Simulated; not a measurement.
# Dy2Rh4, PBE: a self-consistent calculation at fixed positions

Program: an electronic-structure code (development build), plane waves with its own PAW datasets. The cell matches entry 1524290 of the Crystallography Open Database, at 1.014 times its volume per atom.

## Input

Lengths are in Å, energies in eV and positions fractional. Keys for the starting density, mixing and convergence are left out.

```yaml
crystal:
  lattice:
    - [0.0, 3.758541, 3.758541]
    - [3.758541, 0.0, 3.758541]
    - [3.758541, 3.758541, 0.0]
  atoms:
    - { symbol: Dy, position: [0.0, 0.0, 0.0] }
    - { symbol: Dy, position: [0.25, 0.25, 0.25] }
    - { symbol: Rh, position: [0.625, 0.625, 0.625] }
    - { symbol: Rh, position: [0.125, 0.625, 0.625] }
    - { symbol: Rh, position: [0.625, 0.625, 0.125] }
    - { symbol: Rh, position: [0.625, 0.125, 0.625] }
kpoints:
  mp_grid: { grid: [4, 4, 4], shift: [0.0, 0.0, 0.0] }
magnetization:
  spin_polarized: false
scf:
  occupations: { method: fermi_dirac }
  lower_state_search: "off"
hamiltonian:
  pseudopotentials: { kind: paw }
  xc: pbe
basis:
  ecutwfc: 420
```

## Result

- Free energy: -46818.9623 eV per cell, -7803.1604 eV per atom (its zero depends on the PAW datasets)
- Energy extrapolated to zero smearing: -46818.1705 eV per cell
- Valence electrons: 108
- k-points at the start of the run: 8
- Spin: not polarised

Electrons near each atom are the smooth valence density's integral over a sphere (radii in Å: Dy 1.40, Rh 1.40). The spheres may overlap, only waves up to 11 Å⁻¹ are summed, and the values aren't ionic charges.

| Atom | Electrons |
|---|---|
| Dy 1 | 17.99 |
| Dy 2 | 17.99 |
| Rh 3 | 16.39 |
| Rh 4 | 16.39 |
| Rh 5 | 16.39 |
| Rh 6 | 16.39 |

Long-wave Fourier components of the smooth valence density, as its integral over the cell times exp(-iG·r), in electrons:

| h k l | d, Å | Re | Im |
|---|---|---|---|
| 0 0 1 | 4.340 | -3.47 | 3.47 |
| 0 1 0 | 4.340 | -3.47 | 3.47 |
| 1 0 0 | 4.340 | -3.47 | 3.47 |
| 1 1 1 | 4.340 | -3.47 | -3.47 |
| 0 1 -1 | 2.658 | 22.9 | 0.00 |
| 1 0 -1 | 2.658 | 22.9 | 0.00 |
| 1 1 2 | 2.658 | 22.9 | 0.00 |
| 1 2 1 | 2.658 | 22.9 | 0.00 |
| 1 -1 0 | 2.658 | 22.9 | 0.00 |
| 2 1 1 | 2.658 | 22.9 | 0.00 |
| 0 1 2 | 2.267 | 21.2 | 21.2 |
| 0 2 1 | 2.267 | 21.2 | 21.2 |
| 1 0 2 | 2.267 | 21.2 | 21.2 |
| 1 1 -1 | 2.267 | 21.2 | -21.2 |

This state isn't known to be the ground state.
